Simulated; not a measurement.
# SnI4Be, PBE: a self-consistent calculation at fixed positions

Program: an electronic-structure code (development build), plane waves with its own PAW datasets. The cell is a crystal's, with a point defect. It was generated, and needn't be a real material.

## Input

Lengths are in Å, energies in eV and positions fractional. Keys for the starting density, mixing and convergence are left out.

```yaml
crystal:
  lattice:
    - [6.150993, 0.087589, 0.073935]
    - [0.087589, 6.621823, 0.014557]
    - [0.073935, 0.014557, 6.193706]
  atoms:
    - { symbol: Sn, position: [0.006757, 0.074184, 0.005132] }
    - { symbol: I, position: [0.23325, 0.272105, 0.242219] }
    - { symbol: I, position: [0.75221, 0.714042, 0.260669] }
    - { symbol: I, position: [0.26344, 0.69828, 0.742543] }
    - { symbol: I, position: [0.776226, 0.250119, 0.693654] }
    - { symbol: Be, position: [0.987019, 0.990956, 0.517339] }
kpoints:
  mp_grid: { grid: [3, 3, 3], shift: [0.0, 0.5, 0.5] }
magnetization:
  spin_polarized: false
scf:
  occupations: { method: fermi_dirac, width: 0.0228 }
  lower_state_search: "off"
hamiltonian:
  pseudopotentials: { kind: paw }
  xc: pbe
basis:
  ecutwfc: 420
```

## Result

- Free energy: -36167.9277 eV per cell, -6027.9879 eV per atom (its zero depends on the PAW datasets)
- Energy extrapolated to zero smearing: -36167.9277 eV per cell
- Valence electrons: 84
- k-points at the start of the run: 14
- Spin: not polarised

Electrons near each atom are the smooth valence density's integral over a sphere (radii in Å: Sn 1.40, I 1.40, Be 1.31). The spheres may overlap, only waves up to 11 Å⁻¹ are summed, and the values aren't ionic charges.

| Atom | Electrons |
|---|---|
| Sn 1 | 12.35 |
| I 2 | 15.19 |
| I 3 | 15.03 |
| I 4 | 15.01 |
| I 5 | 15.17 |
| Be 6 | 1.31 |

Long-wave Fourier components of the smooth valence density, as its integral over the cell times exp(-iG·r), in electrons:

| h k l | d, Å | Re | Im |
|---|---|---|---|
| 0 1 0 | 6.620 | 1.98 | -6.01 |
| 0 0 1 | 6.192 | 4.45 | -1.14 |
| 1 0 0 | 6.148 | 16.1 | -0.45 |
| 1 1 0 | 4.568 | 9.81 | -6.36 |
| 0 1 1 | 4.531 | 8.40 | -1.90 |
| 0 1 -1 | 4.513 | 9.40 | -2.65 |
| 1 -1 0 | 4.445 | 10.8 | 11.8 |
| 1 0 1 | 4.416 | 9.97 | -6.76 |
| 1 0 -1 | 4.312 | 7.87 | -4.99 |
| 1 1 1 | 3.712 | -0.06 | 41.8 |
| 1 1 -1 | 3.640 | 6.41 | -49.0 |
| 1 -1 1 | 3.636 | 5.89 | -41.3 |
| 1 -1 -1 | 3.586 | 18.4 | 47.2 |
| 0 2 0 | 3.310 | -34.3 | -15.4 |

This state isn't known to be the ground state.
